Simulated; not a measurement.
# F4Cs2Ag, r2SCAN: a self-consistent calculation at fixed positions

Program: an electronic-structure code (development build), plane waves with its own PAW datasets. The cell is a known structure type with other elements put in, at an estimated volume, with no exact symmetry. It was generated, and needn't be a real material.

## Input

Lengths are in Å, energies in eV and positions fractional. Keys for the starting density, mixing and convergence are left out.

```yaml
crystal:
  lattice:
    - [0.00724247, 4.4850035, -0.00137012]
    - [4.48212696, 0.00724247, 0.00501841]
    - [2.23691204, 2.24824581, -6.94675986]
  atoms:
    - { symbol: F, position: [0.168428, 0.16422, 0.673205] }
    - { symbol: F, position: [0.863435, 0.850296, 0.287338] }
    - { symbol: Cs, position: [0.359361, 0.339806, 0.276604] }
    - { symbol: Cs, position: [0.586611, 0.632555, 0.742476] }
    - { symbol: F, position: [0.552066, 0.01674, 0.995964] }
    - { symbol: F, position: [0.999876, 0.506412, 0.992475] }
    - { symbol: Ag, position: [0.972068, 0.035831, 0.027511] }
kpoints:
  mp_grid: { grid: [4, 4, 3], shift: [0.0, 0.5, 0.0] }
magnetization:
  spin_polarized: false
scf:
  occupations: { method: methfessel_paxton, width: 0.0545 }
  lower_state_search: "off"
hamiltonian:
  pseudopotentials: { kind: paw }
  xc: r2scan
basis:
  ecutwfc: 500
```

## Result

- Free energy: -22217.4856 eV per cell, -3173.9265 eV per atom (its zero depends on the PAW datasets)
- Energy extrapolated to zero smearing: -22217.4843 eV per cell
- Valence electrons: 65
- k-points at the start of the run: 24
- Spin: not polarised

Electrons near each atom are the smooth valence density's integral over a sphere (radii in Å: F 0.96, Cs 1.40, Ag 1.40). The spheres may overlap, only waves up to 11 Å⁻¹ are summed, and the values aren't ionic charges.

| Atom | Electrons |
|---|---|
| F 1 | 6.67 |
| F 2 | 6.79 |
| Cs 3 | 6.72 |
| Cs 4 | 6.72 |
| F 5 | 6.75 |
| F 6 | 6.74 |
| Ag 7 | 18.46 |

Long-wave Fourier components of the smooth valence density, as the integral over the cell of the density times exp(-iG·r), in electrons:

| h k l | d, Å | Re | Im |
|---|---|---|---|
| 0 0 1 | 6.949 | 24.4 | -2.86 |
| 1 0 1 | 4.269 | 16.8 | 1.79 |
| 0 1 0 | 4.269 | 15.6 | -4.67 |
| 1 0 0 | 4.267 | 15.0 | 2.59 |
| 0 1 1 | 4.263 | 14.0 | -5.96 |
| 0 0 2 | 3.474 | 8.48 | -5.21 |
| 0 1 -1 | 3.225 | 7.88 | 1.81 |
| 1 0 2 | 3.223 | 8.12 | -1.48 |
| 1 0 -1 | 3.221 | 6.75 | 9.78 |
| 0 1 2 | 3.217 | 5.38 | -10.1 |
| 1 1 1 | 3.175 | 19.8 | 0.37 |
| 1 -1 0 | 3.165 | 18.6 | 5.96 |
| 1 1 0 | 2.889 | -2.44 | 2.32 |
| 1 1 2 | 2.887 | -3.68 | -3.46 |

This state isn't known to be the ground state.
